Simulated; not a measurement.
# Pt6PbSi, PBE: a self-consistent calculation at fixed positions

Program: an electronic-structure code (development build), plane waves with its own PAW datasets. The cell is a crystal's, with a point defect. It was generated, and needn't be a real material.

## Input

Lengths are in Å, energies in eV and positions fractional. Keys for the starting density, mixing and convergence are left out.

```yaml
crystal:
  lattice:
    - [4.163098, 0.023766, -4.144758]
    - [-0.035102, 4.040653, -0.058868]
    - [4.042021, -0.09397, 4.023681]
  atoms:
    - { symbol: Pt, position: [0.24922, 0.554657, 0.757847] }
    - { symbol: Pt, position: [0.775202, 0.491899, 0.231451] }
    - { symbol: Pt, position: [0.99316, 0.029194, 0.484991] }
    - { symbol: Pt, position: [0.511974, 0.959755, 0.996993] }
    - { symbol: Pt, position: [0.19022, 0.472813, 0.249714] }
    - { symbol: Pt, position: [0.769061, 0.426597, 0.694885] }
    - { symbol: Pb, position: [0.971343, 0.989067, 0.008859] }
    - { symbol: Si, position: [0.501035, 0.909603, 0.523453] }
kpoints:
  mp_grid: { grid: [3, 5, 3], shift: [0.5, 0.5, 0.5] }
magnetization:
  spin_polarized: false
scf:
  occupations: { method: fermi_dirac }
  lower_state_search: "off"
hamiltonian:
  pseudopotentials: { kind: paw }
  xc: pbe
basis:
  ecutwfc: 420
```

## Result

- Free energy: -87678.5072 eV per cell, -10959.8134 eV per atom (its zero depends on the PAW datasets)
- Energy extrapolated to zero smearing: -87678.4571 eV per cell
- Valence electrons: 126
- k-points at the start of the run: 23
- Spin: not polarised

Electrons near each atom are the smooth valence density's integral over a sphere (radii in Å: Pt 1.40, Pb 1.40, Si 1.40). The spheres may overlap, only waves up to 11 Å⁻¹ are summed, and the values aren't ionic charges.

| Atom | Electrons |
|---|---|
| Pt 1 | 16.99 |
| Pt 2 | 17.24 |
| Pt 3 | 17.26 |
| Pt 4 | 16.92 |
| Pt 5 | 17.15 |
| Pt 6 | 17.14 |
| Pb 7 | 12.37 |
| Si 8 | 3.08 |

Long-wave Fourier components of the smooth valence density, as its integral over the cell times exp(-iG·r), in electrons:

| h k l | d, Å | Re | Im |
|---|---|---|---|
| 1 0 0 | 5.874 | 18.7 | 4.69 |
| 0 0 1 | 5.701 | 6.12 | -2.23 |
| 1 0 1 | 4.101 | -14.2 | -9.43 |
| 1 0 -1 | 4.082 | -17.6 | 6.33 |
| 0 1 0 | 4.039 | -14.1 | -1.84 |
| 0 1 -1 | 3.348 | 10.7 | 5.80 |
| 1 1 0 | 3.341 | 7.48 | -4.07 |
| 1 -1 0 | 3.315 | -7.99 | 9.33 |
| 0 1 1 | 3.246 | 6.53 | 7.95 |
| 2 0 0 | 2.937 | -9.99 | 0.33 |
| 1 1 -1 | 2.914 | -12.3 | -7.30 |
| 1 -1 1 | 2.904 | -12.2 | -2.75 |
| 1 1 1 | 2.852 | -15.9 | 16.0 |
| 0 0 2 | 2.850 | -10.4 | -6.74 |

This state isn't known to be the ground state.
